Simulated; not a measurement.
# Cu4N2Se6, r2SCAN: a self-consistent calculation at fixed positions

Program: an electronic-structure code (development build), plane waves with its own PAW datasets. The cell is a known structure type with other elements put in, at an estimated volume. It was generated, and needn't be a real material.

## Input

Lengths are in Å, energies in eV and positions fractional. Keys for the starting density, mixing and convergence are left out.

```yaml
crystal:
  lattice:
    - [6.65796, 0.0, 0.0]
    - [3.32898, -5.832783, 0.0]
    - [2.11399, 0.0, -6.313649]
  atoms:
    - { symbol: Cu, position: [0.91333, 0.17314, 0.50006] }
    - { symbol: Cu, position: [0.08647, 0.82686, 6.0e-05] }
    - { symbol: Cu, position: [0.26812, 0.49354, 0.49537] }
    - { symbol: Cu, position: [0.76166, 0.50646, 0.99537] }
    - { symbol: "N", position: [0.61403, 0.82826, 0.47698] }
    - { symbol: "N", position: [0.44229, 0.17174, 0.97698] }
    - { symbol: Se, position: [0.3054, 0.1622, 0.35999] }
    - { symbol: Se, position: [0.4676, 0.8378, 0.85999] }
    - { symbol: Se, position: [0.63438, 0.50884, 0.36828] }
    - { symbol: Se, position: [0.14322, 0.49116, 0.86828] }
    - { symbol: Se, position: [0.9764, 0.8315, 0.37532] }
    - { symbol: Se, position: [0.8079, 0.1685, 0.87532] }
kpoints:
  mp_grid: { grid: [3, 3, 3], shift: [0.0, 0.0, 0.0] }
magnetization:
  spin_polarized: false
scf:
  occupations: { method: fermi_dirac, width: 0.0186 }
  lower_state_search: "off"
hamiltonian:
  pseudopotentials: { kind: paw }
  xc: r2scan
basis:
  ecutwfc: 500
```

## Result

- Free energy: -60157.0985 eV per cell, -5013.0915 eV per atom (its zero depends on the PAW datasets)
- Energy extrapolated to zero smearing: -60157.0924 eV per cell
- Valence electrons: 182
- k-points at the start of the run: 10
- Spin: not polarised

Electrons near each atom are the smooth valence density's integral over a sphere (radii in Å: Cu 1.40, N 1.02, Se 1.40). The spheres may overlap, only waves up to 11 Å⁻¹ are summed, and the values aren't ionic charges.

| Atom | Electrons |
|---|---|
| Cu 1 | 18.68 |
| Cu 2 | 18.68 |
| Cu 3 | 18.71 |
| Cu 4 | 18.71 |
| N 5 | 4.32 |
| N 6 | 4.32 |
| Se 7 | 14.81 |
| Se 8 | 14.81 |
| Se 9 | 15.04 |
| Se 10 | 15.04 |
| Se 11 | 15.04 |
| Se 12 | 15.04 |

Long-wave Fourier components of the smooth valence density, as its integral over the cell times exp(-iG·r), in electrons:

| h k l | d, Å | Re | Im |
|---|---|---|---|
| 0 1 0 | 5.833 | -14.1 | 0.00 |
| 1 0 0 | 5.552 | 21.4 | 0.10 |
| 1 1 0 | 5.552 | 21.4 | 0.10 |
| 1 0 1 | 4.903 | 2.32 | 12.0 |
| 1 1 1 | 4.903 | -2.32 | -12.0 |
| 0 1 1 | 4.284 | 1.02 | 20.6 |
| 0 1 -1 | 4.284 | -1.02 | 20.6 |
| 1 0 -1 | 3.690 | 2.80 | 11.1 |
| 1 1 -1 | 3.690 | -2.80 | -11.1 |
| 1 2 0 | 3.311 | 0.72 | 0.11 |
| 1 -1 0 | 3.311 | 0.72 | 0.11 |
| 0 0 2 | 3.157 | 59.9 | 70.0 |
| 2 1 0 | 3.157 | 77.2 | 58.1 |
| 1 2 1 | 3.156 | 68.8 | 63.1 |

This state isn't known to be the ground state.
